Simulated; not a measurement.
# Ba2As2Er2F2, a composed functional +U: a self-consistent calculation at fixed positions

Program: an electronic-structure code (development build), plane waves with its own PAW datasets. The cell is a known structure type with other elements put in, at an estimated volume. It was generated, and needn't be a real material.

## Input

Lengths are in Å, energies in eV and positions fractional. Keys for the starting density, mixing and convergence are left out.

```yaml
crystal:
  lattice:
    - [4.41765, 0.0, 0.0]
    - [0.0, 4.41765, 0.0]
    - [0.0, 0.0, 10.05202]
  atoms:
    - { symbol: Ba, position: [0.25, 0.25, 0.33177] }
    - { symbol: Ba, position: [0.75, 0.75, 0.66823] }
    - { symbol: As, position: [0.25, 0.75, 0.0] }
    - { symbol: As, position: [0.75, 0.25, 0.0] }
    - { symbol: Er, position: [0.75, 0.75, 0.1491] }
    - { symbol: Er, position: [0.25, 0.25, 0.8509] }
    - { symbol: F, position: [0.25, 0.75, 0.5] }
    - { symbol: F, position: [0.75, 0.25, 0.5] }
kpoints:
  mp_grid: { grid: [4, 4, 2], shift: [0.0, 0.0, 0.0] }
magnetization:
  spin_polarized: false
scf:
  occupations: { method: fermi_dirac }
hamiltonian:
  pseudopotentials: { kind: paw }
  xc: { exchange: r2scan, correlation: pbe }
  hubbard:
    projectors: all-electron-ortho-atomic
    sites: [{ species: Er, l: f, u_eff: 5.36 }]
basis:
  ecutwfc: 500
```

## Result

- Free energy: -47469.5618 eV per cell, -5933.6952 eV per atom (its zero depends on the PAW datasets)
- Energy extrapolated to zero smearing: -47469.4735 eV per cell
- Valence electrons: 108
- k-points at the start of the run: 20 (the crystal's symmetry wasn't imposed)
- Spin: not polarised

Electrons near each atom are the smooth valence density's integral over a sphere (radii in Å: Ba 1.40, As 1.40, Er 1.40, F 0.96). The spheres may overlap, only waves up to 11 Å⁻¹ are summed, and the values aren't ionic charges.

| Atom | Electrons |
|---|---|
| Ba 1 | 7.35 |
| Ba 2 | 7.35 |
| As 3 | 14.34 |
| As 4 | 14.34 |
| Er 5 | 20.34 |
| Er 6 | 20.34 |
| F 7 | 6.72 |
| F 8 | 6.72 |

Eigenvalues of the Hubbard occupation matrices (for one spin):

- Er 5 4f: 0.00 0.96 0.99 0.99 1.00 1.00 1.00
- Er 6 4f: 0.00 0.96 0.99 0.99 1.00 1.00 1.00

Long-wave Fourier components of the smooth valence density, as its integral over the cell times exp(-iG·r), in electrons:

| h k l | d, Å | Re | Im |
|---|---|---|---|
| 0 0 1 | 10.052 | 31.3 | 0.00 |
| 0 0 2 | 5.026 | 21.4 | 0.00 |
| 0 1 1 | 4.044 | 18.5 | 0.00 |
| 0 1 -1 | 4.044 | -18.5 | 0.00 |
| 1 0 1 | 4.044 | 18.5 | 0.00 |
| 1 0 -1 | 4.044 | -18.5 | 0.00 |
| 0 0 3 | 3.351 | -11.7 | 0.00 |
| 0 1 2 | 3.318 | 36.6 | 0.00 |
| 0 1 -2 | 3.318 | -36.6 | 0.00 |
| 1 0 2 | 3.318 | 36.6 | 0.00 |
| 1 0 -2 | 3.318 | -36.6 | 0.00 |
| 1 1 0 | 3.124 | -5.03 | 0.00 |
| 1 -1 0 | 3.124 | 5.02 | 0.00 |
| 1 1 1 | 2.983 | -4.88 | 0.00 |

This state isn't known to be the ground state.
